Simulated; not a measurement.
# Br8S8, PBE: a self-consistent calculation at fixed positions

Program: an electronic-structure code (development build), plane waves with its own PAW datasets. The cell is a slab in vacuum. It was generated, and needn't be a real material.

## Input

Lengths are in Å, energies in eV and positions fractional. Keys for the starting density, mixing and convergence are left out.

```yaml
crystal:
  lattice:
    - [13.70641, 0.0, 0.0]
    - [-0.01109, -4.343107, 0.0]
    - [0.0, 0.0, 19.449947]
  atoms:
    - { symbol: Br, position: [0.828144, 0.005737, 0.080922] }
    - { symbol: Br, position: [0.8296, 0.748059, 0.285112] }
    - { symbol: Br, position: [0.156061, 0.848488, 0.105956] }
    - { symbol: Br, position: [0.16838, 0.558962, 0.320521] }
    - { symbol: Br, position: [0.632079, 0.387893, 0.179222] }
    - { symbol: Br, position: [0.662633, 0.105668, 0.388971] }
    - { symbol: Br, position: [0.3286, 0.210795, 0.203251] }
    - { symbol: Br, position: [0.338596, 0.933336, 0.406756] }
    - { symbol: S, position: [0.946879, 0.295665, 0.109117] }
    - { symbol: S, position: [0.936757, 0.995314, 0.347505] }
    - { symbol: S, position: [0.06608, 0.023295, 0.170468] }
    - { symbol: S, position: [0.038612, 0.748745, 0.387052] }
    - { symbol: S, position: [0.547886, 0.863421, 0.012843] }
    - { symbol: S, position: [0.551917, 0.648935, 0.22597] }
    - { symbol: S, position: [0.44717, 0.576867, 0.05491] }
    - { symbol: S, position: [0.464406, 0.34414, 0.285705] }
kpoints:
  mp_grid: { grid: [2, 4, 1], shift: [0.5, 0.5, 0.0] }
magnetization:
  spin_polarized: false
scf:
  occupations: { method: fermi_dirac }
  lower_state_search: "off"
hamiltonian:
  pseudopotentials: { kind: paw }
  xc: pbe
basis:
  ecutwfc: 420
```

## Result

- Free energy: -29474.7743 eV per cell, -1842.1734 eV per atom (its zero depends on the PAW datasets)
- Energy extrapolated to zero smearing: -29474.4745 eV per cell
- Valence electrons: 104
- k-points at the start of the run: 4
- Spin: not polarised

Electrons near each atom are the smooth valence density's integral over a sphere (radii in Å: Br 1.40, S 1.32). The spheres may overlap, only waves up to 11 Å⁻¹ are summed, and the values aren't ionic charges.

| Atom | Electrons |
|---|---|
| Br 1 | 6.14 |
| Br 2 | 6.08 |
| Br 3 | 6.41 |
| Br 4 | 5.93 |
| Br 5 | 6.61 |
| Br 6 | 5.81 |
| Br 7 | 5.91 |
| Br 8 | 5.80 |
| S 9 | 5.25 |
| S 10 | 5.54 |
| S 11 | 5.54 |
| S 12 | 5.44 |
| S 13 | 5.14 |
| S 14 | 5.87 |
| S 15 | 5.13 |
| S 16 | 5.08 |

Long-wave Fourier components of the smooth valence density, as its integral over the cell times exp(-iG·r), in electrons:

| h k l | d, Å | Re | Im |
|---|---|---|---|
| 0 0 1 | 19.450 | 11.2 | -72.8 |
| 1 0 0 | 13.706 | -1.91 | 0.21 |
| 1 0 1 | 11.204 | -4.75 | 1.86 |
| 1 0 -1 | 11.204 | -3.49 | 4.72 |
| 0 0 2 | 9.725 | -14.1 | -3.16 |
| 1 0 2 | 7.931 | -0.07 | 1.33 |
| 1 0 -2 | 7.931 | -2.10 | 0.75 |
| 2 0 0 | 6.853 | 11.3 | -1.32 |
| 0 0 3 | 6.483 | 9.28 | -17.4 |
| 2 0 1 | 6.464 | 5.83 | -6.44 |
| 2 0 -1 | 6.464 | 8.89 | 4.94 |
| 1 0 3 | 5.861 | -1.44 | -7.60 |
| 1 0 -3 | 5.861 | 0.06 | 14.4 |
| 2 0 2 | 5.602 | -0.26 | -0.93 |

This state isn't known to be the ground state.
